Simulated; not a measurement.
# Cu2Bi2Sr2, r2SCANh: a self-consistent calculation at fixed positions

Program: an electronic-structure code (development build), plane waves with its own PAW datasets. The cell is a known structure type with other elements put in, then strained and with its atoms displaced. It was generated, and needn't be a real material.

## Input

Lengths are in Å, energies in eV and positions fractional. Keys for the starting density, mixing and convergence are left out.

```yaml
crystal:
  lattice:
    - [4.467305, -0.023303, -0.030987]
    - [-2.253834, 3.892553, 0.029914]
    - [-0.061883, 0.033252, 9.135791]
  atoms:
    - { symbol: Cu, position: [0.37829, 0.695321, 0.760731] }
    - { symbol: Cu, position: [0.597814, 0.339143, 0.232361] }
    - { symbol: Bi, position: [0.35168, 0.705718, 0.270177] }
    - { symbol: Bi, position: [0.660695, 0.356915, 0.749973] }
    - { symbol: Sr, position: [0.009565, 0.010364, 0.974257] }
    - { symbol: Sr, position: [0.95745, 0.967065, 0.506432] }
kpoints:
  mp_grid: { grid: [3, 3, 1], shift: [0, 0, 0] }
magnetization:
  spin_polarized: false
scf:
  occupations: { method: gaussian, width: 0.0901 }
hamiltonian:
  pseudopotentials: { kind: paw }
  xc: r2scanh
basis:
  ecutwfc: 500
```

## Result

The hybrid ran on the mesh above. Its free energy and density were then corrected to a 5×5×2 mesh, by adding the change that an r2SCAN run showed between the two meshes.

- Free energy: -45193.9311 eV per cell, -7532.3219 eV per atom (its zero depends on the PAW datasets)
- Valence electrons: 88
- k-points at the start of the run: 5
- Spin: not polarised

Electrons near each atom are the smooth valence density's integral over a sphere (radii in Å: Cu 1.40, Bi 1.40, Sr 1.40). The spheres may overlap, only waves up to 11 Å⁻¹ are summed, and the values aren't ionic charges.

| Atom | Electrons |
|---|---|
| Cu 1 | 18.68 |
| Cu 2 | 18.62 |
| Bi 3 | 13.13 |
| Bi 4 | 13.21 |
| Sr 5 | 8.03 |
| Sr 6 | 8.04 |

Long-wave Fourier components of the smooth valence density, as the integral over the cell of the density times exp(-iG·r), in electrons:

| h k l | d, Å | Re | Im |
|---|---|---|---|
| 0 0 1 | 9.135 | 1.40 | 1.93 |
| 0 0 2 | 4.567 | -42.0 | 2.98 |
| 1 -1 0 | 3.889 | -5.05 | -2.52 |
| 0 1 0 | 3.881 | -11.3 | 4.17 |
| 1 0 0 | 3.854 | -24.4 | -0.19 |
| 1 -1 -1 | 3.598 | 13.6 | -0.17 |
| 0 1 1 | 3.581 | -12.4 | -2.33 |
| 0 1 -1 | 3.562 | 10.6 | -3.93 |
| 1 0 -1 | 3.562 | -5.65 | -3.65 |
| 1 -1 1 | 3.558 | -13.4 | -3.90 |
| 1 0 1 | 3.541 | 2.98 | 2.51 |
| 0 0 3 | 3.045 | -5.34 | 1.69 |
| 1 -1 -2 | 2.984 | 29.3 | 3.46 |
| 0 1 2 | 2.968 | 21.8 | -0.46 |

This state isn't known to be the ground state.
